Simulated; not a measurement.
# Sn2Lu2Cu2, PBE: a self-consistent calculation at fixed positions

Program: an electronic-structure code (development build), plane waves with its own PAW datasets. The cell is a known structure type with other elements put in, then strained and with its atoms displaced. It was generated, and needn't be a real material.

## Input

Lengths are in Å, energies in eV and positions fractional. Keys for the starting density, mixing and convergence are left out.

```yaml
crystal:
  lattice:
    - [4.434382, 0.003415, 0.007158]
    - [-2.214234, 3.848045, -0.015844]
    - [0.011168, -0.022098, 6.952517]
  atoms:
    - { symbol: Sn, position: [0.352948, 0.714378, 0.23381] }
    - { symbol: Sn, position: [0.755092, 0.296096, 0.810658] }
    - { symbol: Lu, position: [0.038347, 0.045239, 0.025185] }
    - { symbol: Lu, position: [0.087578, 0.990047, 0.490204] }
    - { symbol: Cu, position: [0.353554, 0.671395, 0.689853] }
    - { symbol: Cu, position: [0.601327, 0.245715, 0.211119] }
kpoints:
  mp_grid: { grid: [5, 5, 3], shift: [0.5, 0.0, 0.0] }
magnetization:
  spin_polarized: false
scf:
  occupations: { method: fermi_dirac }
  lower_state_search: "off"
hamiltonian:
  pseudopotentials: { kind: paw }
  xc: pbe
basis:
  ecutwfc: 420
```

## Result

- Free energy: -54762.6965 eV per cell, -9127.1161 eV per atom (its zero depends on the PAW datasets)
- Energy extrapolated to zero smearing: -54762.6630 eV per cell
- Valence electrons: 116
- k-points at the start of the run: 38
- Spin: not polarised

Electrons near each atom are the smooth valence density's integral over a sphere (radii in Å: Sn 1.40, Lu 1.40, Cu 1.40). The spheres may overlap, only waves up to 11 Å⁻¹ are summed, and the values aren't ionic charges.

| Atom | Electrons |
|---|---|
| Sn 1 | 12.88 |
| Sn 2 | 12.60 |
| Lu 3 | 23.18 |
| Lu 4 | 22.93 |
| Cu 5 | 18.63 |
| Cu 6 | 19.21 |

Long-wave Fourier components of the smooth valence density, as the integral over the cell of the density times exp(-iG·r), in electrons:

| h k l | d, Å | Re | Im |
|---|---|---|---|
| 0 0 1 | 6.952 | 3.38 | -6.56 |
| 0 1 0 | 3.850 | 26.0 | -6.01 |
| 1 0 0 | 3.845 | 7.25 | -16.1 |
| 1 -1 0 | 3.840 | 2.94 | -3.31 |
| 0 0 2 | 3.476 | -4.54 | -16.9 |
| 0 1 -1 | 3.377 | 12.2 | -5.78 |
| 1 -1 1 | 3.370 | -16.8 | 0.26 |
| 1 0 -1 | 3.365 | -1.30 | 9.34 |
| 1 0 1 | 3.364 | 5.35 | 19.8 |
| 0 1 1 | 3.359 | -10.6 | -28.7 |
| 1 -1 -1 | 3.353 | 15.6 | 5.92 |
| 0 1 -2 | 2.588 | 30.5 | -2.18 |
| 1 -1 2 | 2.585 | 55.2 | -11.1 |
| 1 0 -2 | 2.579 | 56.8 | -19.0 |

This state isn't known to be the ground state.
